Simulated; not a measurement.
# Fe2O4Au2, PBE +U: a self-consistent calculation at fixed positions

Program: an electronic-structure code (development build), plane waves with its own PAW datasets. The cell is a known structure type with other elements put in, then strained and with its atoms displaced. It was generated, and needn't be a real material.

## Input

Lengths are in Å, energies in eV and positions fractional. Keys for the starting density, mixing and convergence are left out.

```yaml
crystal:
  lattice:
    - [1.486818, 2.505287, 0.021617]
    - [-1.526243, 2.528049, 0.03081]
    - [-0.037497, 0.123455, 12.694097]
  atoms:
    - { symbol: Fe, position: [0.003805, 0.932052, 0.005943], spin: 4.0 }
    - { symbol: Fe, position: [0.053966, 0.029659, 0.490243], spin: -4.0 }
    - { symbol: O, position: [0.270311, 0.40001, 0.076831], spin: 0.0 }
    - { symbol: O, position: [0.663952, 0.701465, 0.571315], spin: 0.0 }
    - { symbol: O, position: [0.292431, 0.354052, 0.420102], spin: 0.0 }
    - { symbol: O, position: [0.663542, 0.671385, 0.916469], spin: 0.0 }
    - { symbol: Au, position: [0.381554, 0.292926, 0.239936], spin: 0.0 }
    - { symbol: Au, position: [0.682731, 0.658698, 0.75508], spin: 0.0 }
kpoints:
  mp_grid: { grid: [7, 7, 2], shift: [0.5, 0.0, 0.5] }
magnetization:
  spin_polarized: true
scf:
  occupations: { method: fermi_dirac, width: 0.0169 }
hamiltonian:
  pseudopotentials: { kind: paw }
  xc: pbe
  hubbard:
    projectors: all-electron-ortho-atomic
    sites:
      - { species: Fe, l: d, u_eff: 4.48 }
      - { species: O, l: p, u_eff: 1.27 }
basis:
  ecutwfc: 420
```

## Result

- Free energy: -37517.1576 eV per cell, -4689.6447 eV per atom (its zero depends on the PAW datasets)
- Energy extrapolated to zero smearing: -37517.1575 eV per cell
- Valence electrons: 94
- k-points at the start of the run: 49
- Spin: collinear
- Total spin moment of the cell: about 0.0 μB

Electrons near each atom are the smooth valence density's integral over a sphere (radii in Å: Fe 1.40, O 0.95, Au 1.40). The spheres may overlap, only waves up to 11 Å⁻¹ are summed, and the values aren't ionic charges. The spin moments are the program's own, from other spheres that don't overlap.

| Atom | Electrons | Spin moment, μB |
|---|---|---|
| Fe 1 | 16.62 | 3.44 |
| Fe 2 | 16.70 | -3.53 |
| O 3 | 5.92 | 0.23 |
| O 4 | 5.72 | -0.26 |
| O 5 | 5.86 | -0.22 |
| O 6 | 5.75 | 0.28 |
| Au 7 | 17.79 | 0.01 |
| Au 8 | 17.78 | 0.03 |

Long-wave Fourier components of the smooth valence density, as its integral over the cell times exp(-iG·r), in electrons:

| h k l | d, Å | Re | Im |
|---|---|---|---|
| 0 0 1 | 12.692 | 1.59 | -1.54 |
| 0 0 2 | 6.346 | 7.79 | 0.25 |
| 0 0 3 | 4.231 | -4.92 | -4.04 |
| 0 0 4 | 3.173 | 39.8 | 1.95 |
| 0 1 0 | 2.603 | 2.34 | 2.90 |
| 1 0 0 | 2.568 | 2.66 | -2.31 |
| 0 1 1 | 2.557 | -26.1 | 3.58 |
| 0 1 -1 | 2.542 | 21.3 | 8.47 |
| 0 0 5 | 2.538 | 4.35 | -4.45 |
| 1 0 1 | 2.519 | -21.9 | 3.73 |
| 1 1 0 | 2.516 | -0.71 | -0.30 |
| 1 0 -1 | 2.514 | 22.9 | 1.66 |
| 1 1 1 | 2.478 | 23.4 | 7.40 |
| 1 1 -1 | 2.459 | -20.9 | 10.9 |

This state isn't known to be the ground state.
